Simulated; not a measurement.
# H8Ir2Mg4, r2SCAN: a self-consistent calculation at fixed positions

Program: an electronic-structure code (development build), plane waves with its own PAW datasets. The cell is a known structure type with other elements put in, at an estimated volume. It was generated, and needn't be a real material.

## Input

Lengths are in Å, energies in eV and positions fractional. Keys for the starting density, mixing and convergence are left out.

```yaml
crystal:
  lattice:
    - [3.35452, 3.311142, 0.0]
    - [3.35452, -3.311142, 0.0]
    - [0.384179, 0.0, -6.807681]
  atoms:
    - { symbol: H, position: [0.272, 0.272, 0.513] }
    - { symbol: H, position: [0.728, 0.728, 0.487] }
    - { symbol: Ir, position: [0.0, 0.0, 0.0] }
    - { symbol: H, position: [0.253, 0.253, 0.881] }
    - { symbol: H, position: [0.747, 0.747, 0.119] }
    - { symbol: H, position: [0.42, 0.42, 0.284] }
    - { symbol: H, position: [0.58, 0.58, 0.716] }
    - { symbol: H, position: [0.223, 0.777, 0.0] }
    - { symbol: H, position: [0.777, 0.223, 0.0] }
    - { symbol: Ir, position: [0.5, 0.5, 0.5] }
    - { symbol: Mg, position: [0.57, 0.02, 0.755] }
    - { symbol: Mg, position: [0.98, 0.43, 0.245] }
    - { symbol: Mg, position: [0.43, 0.98, 0.245] }
    - { symbol: Mg, position: [0.02, 0.57, 0.755] }
kpoints:
  mp_grid: { grid: [4, 4, 3], shift: [0.5, 0.5, 0.5] }
magnetization:
  spin_polarized: false
scf:
  occupations: { method: fermi_dirac }
  lower_state_search: "off"
hamiltonian:
  pseudopotentials: { kind: paw }
  xc: r2scan
basis:
  ecutwfc: 500
```

## Result

- Free energy: -31733.6341 eV per cell, -2266.6882 eV per atom (its zero depends on the PAW datasets)
- Energy extrapolated to zero smearing: -31733.6121 eV per cell
- Valence electrons: 82
- k-points at the start of the run: 16
- Spin: not polarised

Electrons near each atom are the smooth valence density's integral over a sphere (radii in Å: H 0.66, Ir 1.40, Mg 1.40). The spheres may overlap, only waves up to 11 Å⁻¹ are summed, and the values aren't ionic charges.

| Atom | Electrons |
|---|---|
| H 1 | 0.81 |
| H 2 | 0.81 |
| Ir 3 | 16.64 |
| H 4 | 0.67 |
| H 5 | 0.67 |
| H 6 | 0.77 |
| H 7 | 0.77 |
| H 8 | 0.85 |
| H 9 | 0.85 |
| Ir 10 | 16.73 |
| Mg 11 | 8.93 |
| Mg 12 | 8.93 |
| Mg 13 | 8.93 |
| Mg 14 | 8.93 |

Long-wave Fourier components of the smooth valence density, as its integral over the cell times exp(-iG·r), in electrons:

| h k l | d, Å | Re | Im |
|---|---|---|---|
| 0 0 1 | 6.808 | 2.06 | 0.00 |
| 0 1 0 | 4.709 | 0.09 | 0.00 |
| 1 0 0 | 4.709 | 0.09 | 0.00 |
| 0 1 1 | 3.947 | 21.5 | 0.00 |
| 1 0 1 | 3.947 | 21.5 | 0.00 |
| 0 1 -1 | 3.803 | 29.3 | 0.00 |
| 1 0 -1 | 3.803 | 29.3 | 0.00 |
| 0 0 2 | 3.404 | -5.67 | 0.00 |
| 1 1 0 | 3.349 | -3.35 | 0.00 |
| 1 -1 0 | 3.311 | -3.09 | 0.00 |
| 1 1 1 | 3.075 | -13.6 | 0.00 |
| 1 -1 1 | 2.978 | -2.74 | 0.00 |
| 1 -1 -1 | 2.978 | -2.74 | 0.00 |
| 1 1 -1 | 2.940 | 14.8 | 0.00 |

This state isn't known to be the ground state.
